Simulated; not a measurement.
# Br2F6K2Sb2, r2SCAN: a self-consistent calculation at fixed positions

Program: an electronic-structure code (development build), plane waves with its own PAW datasets. The cell is a known structure type with other elements put in, then strained and with its atoms displaced. It was generated, and needn't be a real material.

## Input

Lengths are in Å, energies in eV and positions fractional. Keys for the starting density, mixing and convergence are left out.

```yaml
crystal:
  lattice:
    - [7.373375, 0.150451, 0.078535]
    - [-0.920492, 4.12717, 0.024862]
    - [-2.869109, -2.306525, 7.620291]
  atoms:
    - { symbol: Br, position: [0.782417, 0.439437, 0.096183] }
    - { symbol: Br, position: [0.188436, 0.547065, 0.935521] }
    - { symbol: F, position: [0.42432, 0.431263, 0.316304] }
    - { symbol: F, position: [0.59682, 0.637511, 0.665868] }
    - { symbol: K, position: [0.660098, 0.984246, 0.341789] }
    - { symbol: K, position: [0.29411, 0.947434, 0.635213] }
    - { symbol: Sb, position: [0.144499, 0.305864, 0.2109] }
    - { symbol: Sb, position: [0.847116, 0.778373, 0.814428] }
    - { symbol: F, position: [0.112609, 0.284214, 0.394024] }
    - { symbol: F, position: [0.843225, 0.71037, 0.590293] }
    - { symbol: F, position: [0.233444, 0.76268, 0.319771] }
    - { symbol: F, position: [0.751908, 0.208357, 0.71352] }
kpoints:
  mp_grid: { grid: [3, 5, 3], shift: [0.0, 0.5, 0.0] }
magnetization:
  spin_polarized: false
scf:
  occupations: { method: gaussian, width: 0.0872 }
  lower_state_search: "off"
hamiltonian:
  pseudopotentials: { kind: paw }
  xc: r2scan
basis:
  ecutwfc: 500
```

## Result

- Free energy: -26533.7297 eV per cell, -2211.1441 eV per atom (its zero depends on the PAW datasets)
- Energy extrapolated to zero smearing: -26533.7297 eV per cell
- Valence electrons: 104
- k-points at the start of the run: 23
- Spin: not polarised

Electrons near each atom are the smooth valence density's integral over a sphere (radii in Å: Br 1.40, F 0.96, K 1.40, Sb 1.40). The spheres may overlap, only waves up to 11 Å⁻¹ are summed, and the values aren't ionic charges.

| Atom | Electrons |
|---|---|
| Br 1 | 6.17 |
| Br 2 | 6.18 |
| F 3 | 6.84 |
| F 4 | 6.90 |
| K 5 | 7.82 |
| K 6 | 7.81 |
| Sb 7 | 14.58 |
| Sb 8 | 13.78 |
| F 9 | 6.98 |
| F 10 | 6.83 |
| F 11 | 6.86 |
| F 12 | 6.74 |

Long-wave Fourier components of the smooth valence density, as its integral over the cell times exp(-iG·r), in electrons:

| h k l | d, Å | Re | Im |
|---|---|---|---|
| 0 0 1 | 7.669 | -11.9 | -2.92 |
| 1 0 0 | 6.669 | 10.7 | 1.95 |
| 1 0 -1 | 6.404 | 36.8 | 1.82 |
| 1 0 1 | 4.280 | -18.2 | 1.65 |
| 1 0 -2 | 4.072 | -5.59 | -4.01 |
| 0 1 -1 | 4.016 | 15.2 | -11.0 |
| 0 1 0 | 3.987 | -7.97 | 4.93 |
| 1 -1 0 | 3.945 | 11.0 | 7.89 |
| 0 0 2 | 3.834 | -27.3 | 2.70 |
| 2 0 -1 | 3.610 | 21.3 | 7.54 |
| 1 -1 1 | 3.571 | 16.4 | 2.35 |
| 1 -1 -1 | 3.449 | -20.7 | -2.88 |
| 2 0 0 | 3.335 | -25.4 | -5.61 |
| 1 1 -1 | 3.324 | -0.21 | 2.74 |

This state isn't known to be the ground state.
